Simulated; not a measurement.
# CaGe3, r2SCAN: a self-consistent calculation at fixed positions

Program: an electronic-structure code (development build), plane waves with its own PAW datasets. The cell is a known structure type with other elements put in, then strained and with its atoms displaced. It was generated, and needn't be a real material.

## Input

Lengths are in Å, energies in eV and positions fractional. Keys for the starting density, mixing and convergence are left out.

```yaml
crystal:
  lattice:
    - [4.298769, 0.009972, 0.01431]
    - [0.009972, 4.310773, 0.030492]
    - [0.01431, 0.030492, 4.341754]
  atoms:
    - { symbol: Ca, position: [0.911649, 0.964009, 0.073632] }
    - { symbol: Ge, position: [0.023985, 0.539923, 0.478898] }
    - { symbol: Ge, position: [0.457033, 0.894419, 0.49755] }
    - { symbol: Ge, position: [0.534106, 0.547315, 0.944858] }
kpoints:
  mp_grid: { grid: [4, 4, 4], shift: [0.0, 0.5, 0.0] }
magnetization:
  spin_polarized: false
scf:
  occupations: { method: methfessel_paxton, width: 0.0723 }
  lower_state_search: "off"
hamiltonian:
  pseudopotentials: { kind: paw }
  xc: r2scan
basis:
  ecutwfc: 500
```

## Result

- Free energy: -14729.5322 eV per cell, -3682.3830 eV per atom (its zero depends on the PAW datasets)
- Energy extrapolated to zero smearing: -14729.5322 eV per cell
- Valence electrons: 52
- k-points at the start of the run: 32
- Spin: not polarised

Electrons near each atom are the smooth valence density's integral over a sphere (radii in Å: Ca 1.40, Ge 1.40). The spheres may overlap, only waves up to 11 Å⁻¹ are summed, and the values aren't ionic charges.

| Atom | Electrons |
|---|---|
| Ca 1 | 8.80 |
| Ge 2 | 12.96 |
| Ge 3 | 13.07 |
| Ge 4 | 12.98 |

Long-wave Fourier components of the smooth valence density, as its integral over the cell times exp(-iG·r), in electrons:

| h k l | d, Å | Re | Im |
|---|---|---|---|
| 0 0 1 | 4.341 | -5.57 | -1.09 |
| 0 1 0 | 4.310 | -5.94 | 14.8 |
| 1 0 0 | 4.299 | -4.79 | 1.52 |
| 0 1 1 | 3.081 | -2.15 | -9.16 |
| 1 0 1 | 3.065 | -4.43 | 2.19 |
| 1 1 0 | 3.051 | -2.36 | -4.78 |
| 1 0 -1 | 3.045 | -5.27 | 15.3 |
| 0 1 -1 | 3.038 | -2.26 | -0.03 |
| 1 -1 0 | 3.037 | -3.65 | 5.38 |
| 1 1 1 | 2.513 | 26.4 | 4.78 |
| 1 -1 -1 | 2.495 | 28.2 | -2.60 |
| 1 -1 1 | 2.482 | 28.7 | 1.78 |
| 1 1 -1 | 2.479 | 19.6 | 0.35 |
| 0 0 2 | 2.171 | 23.6 | 4.13 |

This state isn't known to be the ground state.
